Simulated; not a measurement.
# B2Na2P4K4, r2SCAN: a self-consistent calculation at fixed positions

Program: an electronic-structure code (development build), plane waves with its own PAW datasets. The cell is a slab in vacuum. It was generated, and needn't be a real material.

## Input

Lengths are in Å, energies in eV and positions fractional. Keys for the starting density, mixing and convergence are left out.

```yaml
crystal:
  lattice:
    - [5.240679, 0.0, 0.0]
    - [2.52238, -10.351304, 0.0]
    - [0.0, 0.0, 19.289373]
  atoms:
    - { symbol: B, position: [0.065374, 0.984575, 0.305822] }
    - { symbol: Na, position: [0.124884, 0.865331, 0.123474] }
    - { symbol: Na, position: [0.48998, 0.130186, 0.16131] }
    - { symbol: P, position: [0.347552, 0.373406, 0.078857] }
    - { symbol: P, position: [0.259398, 0.615462, 0.200649] }
    - { symbol: K, position: [0.675262, 0.802545, 0.256604] }
    - { symbol: K, position: [0.971785, 0.170694, 0.022126] }
    - { symbol: B, position: [0.30234, 0.491336, 0.135617] }
    - { symbol: P, position: [0.030526, 0.068501, 0.233415] }
    - { symbol: P, position: [0.599481, 0.910545, 0.058469] }
    - { symbol: K, position: [0.86661, 0.389918, 0.234395] }
    - { symbol: K, position: [0.765754, 0.585167, 0.054555] }
kpoints:
  mp_grid: { grid: [4, 2, 1], shift: [0.0, 0.5, 0.0] }
magnetization:
  spin_polarized: false
scf:
  occupations: { method: fermi_dirac }
  lower_state_search: "off"
hamiltonian:
  pseudopotentials: { kind: paw }
  xc: r2scan
basis:
  ecutwfc: 500
```

## Result

- Free energy: -12496.6929 eV per cell, -1041.3911 eV per atom (its zero depends on the PAW datasets)
- Energy extrapolated to zero smearing: -12496.4991 eV per cell
- Valence electrons: 80
- k-points at the start of the run: 4
- Spin: not polarised

Electrons near each atom are the smooth valence density's integral over a sphere (radii in Å: B 1.15, Na 1.40, P 1.39, K 1.40). The spheres may overlap, only waves up to 11 Å⁻¹ are summed, and the values aren't ionic charges.

| Atom | Electrons |
|---|---|
| B 1 | 2.71 |
| Na 2 | 8.26 |
| Na 3 | 8.22 |
| P 4 | 4.85 |
| P 5 | 4.61 |
| K 6 | 7.80 |
| K 7 | 7.79 |
| B 8 | 3.25 |
| P 9 | 4.82 |
| P 10 | 4.08 |
| K 11 | 7.80 |
| K 12 | 7.81 |

Long-wave Fourier components of the smooth valence density, as the integral over the cell of the density times exp(-iG·r), in electrons:

| h k l | d, Å | Re | Im |
|---|---|---|---|
| 0 0 1 | 19.289 | 40.4 | -54.3 |
| 0 1 0 | 10.351 | 6.40 | 0.33 |
| 0 0 2 | 9.645 | -10.3 | -36.5 |
| 0 1 1 | 9.121 | 3.64 | -7.50 |
| 0 1 -1 | 9.121 | -1.67 | 2.12 |
| 0 1 2 | 7.056 | -2.57 | -4.24 |
| 0 1 -2 | 7.056 | -2.06 | -3.61 |
| 0 0 3 | 6.430 | -6.44 | -3.47 |
| 0 1 3 | 5.462 | 0.32 | -0.31 |
| 0 1 -3 | 5.462 | -1.12 | -0.93 |
| 0 2 0 | 5.176 | 3.00 | 0.56 |
| 1 0 0 | 5.092 | 6.33 | 5.01 |
| 1 1 0 | 5.069 | -0.78 | -7.10 |
| 0 2 1 | 4.999 | 5.56 | -6.95 |

This state isn't known to be the ground state.
